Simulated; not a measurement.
# S4CuO2, PBE: a self-consistent calculation at fixed positions

Program: an electronic-structure code (development build), plane waves with its own PAW datasets. The cell is a known structure type with other elements put in, at an estimated volume. It was generated, and needn't be a real material.

## Input

Lengths are in Å, energies in eV and positions fractional. Keys for the starting density, mixing and convergence are left out.

```yaml
crystal:
  lattice:
    - [0.0, 5.151642, 0.0]
    - [5.151642, 0.0, 0.0]
    - [2.575821, 2.575821, -4.777584]
  atoms:
    - { symbol: S, position: [0.37, 0.38, 0.74] }
    - { symbol: S, position: [0.62, 0.11, 0.26] }
    - { symbol: S, position: [0.89, 0.88, 0.74] }
    - { symbol: S, position: [0.12, 0.63, 0.26] }
    - { symbol: Cu, position: [0.5, 0.5, 0.0] }
    - { symbol: O, position: [0.75, 0.25, 0.5] }
    - { symbol: O, position: [0.0, 0.0, 0.0] }
kpoints:
  mp_grid: { grid: [4, 4, 4], shift: [0.0, 0.0, 0.5] }
magnetization:
  spin_polarized: false
scf:
  occupations: { method: gaussian, width: 0.0251 }
  lower_state_search: "off"
hamiltonian:
  pseudopotentials: { kind: paw }
  xc: pbe
basis:
  ecutwfc: 420
```

## Result

- Free energy: -11358.2601 eV per cell, -1622.6086 eV per atom (its zero depends on the PAW datasets)
- Energy extrapolated to zero smearing: -11358.2588 eV per cell
- Valence electrons: 55
- k-points at the start of the run: 12
- Spin: not polarised

Electrons near each atom are the smooth valence density's integral over a sphere (radii in Å: S 1.32, Cu 1.40, O 0.95). The spheres may overlap, only waves up to 11 Å⁻¹ are summed, and the values aren't ionic charges.

| Atom | Electrons |
|---|---|
| S 1 | 5.00 |
| S 2 | 5.00 |
| S 3 | 5.00 |
| S 4 | 5.00 |
| Cu 5 | 18.94 |
| O 6 | 5.31 |
| O 7 | 5.33 |

Long-wave Fourier components of the smooth valence density, as its integral over the cell times exp(-iG·r), in electrons:

| h k l | d, Å | Re | Im |
|---|---|---|---|
| 0 0 1 | 4.778 | 15.8 | 0.00 |
| 0 1 0 | 4.535 | -11.2 | -4.71 |
| 0 1 1 | 4.535 | -11.2 | 4.71 |
| 1 0 0 | 4.535 | -11.2 | 4.71 |
| 1 0 1 | 4.535 | -11.2 | -4.71 |
| 1 1 1 | 3.643 | 15.6 | 0.00 |
| 1 -1 0 | 3.643 | 15.6 | 0.00 |
| 1 1 0 | 2.897 | 22.6 | 9.29 |
| 1 1 2 | 2.897 | 22.6 | -9.29 |
| 1 -1 1 | 2.897 | 22.6 | 9.29 |
| 1 -1 -1 | 2.897 | 22.6 | -9.29 |
| 0 1 2 | 2.709 | -10.1 | -4.00 |
| 0 1 -1 | 2.709 | -10.1 | 4.00 |
| 1 0 2 | 2.709 | -10.1 | 4.00 |

This state isn't known to be the ground state.
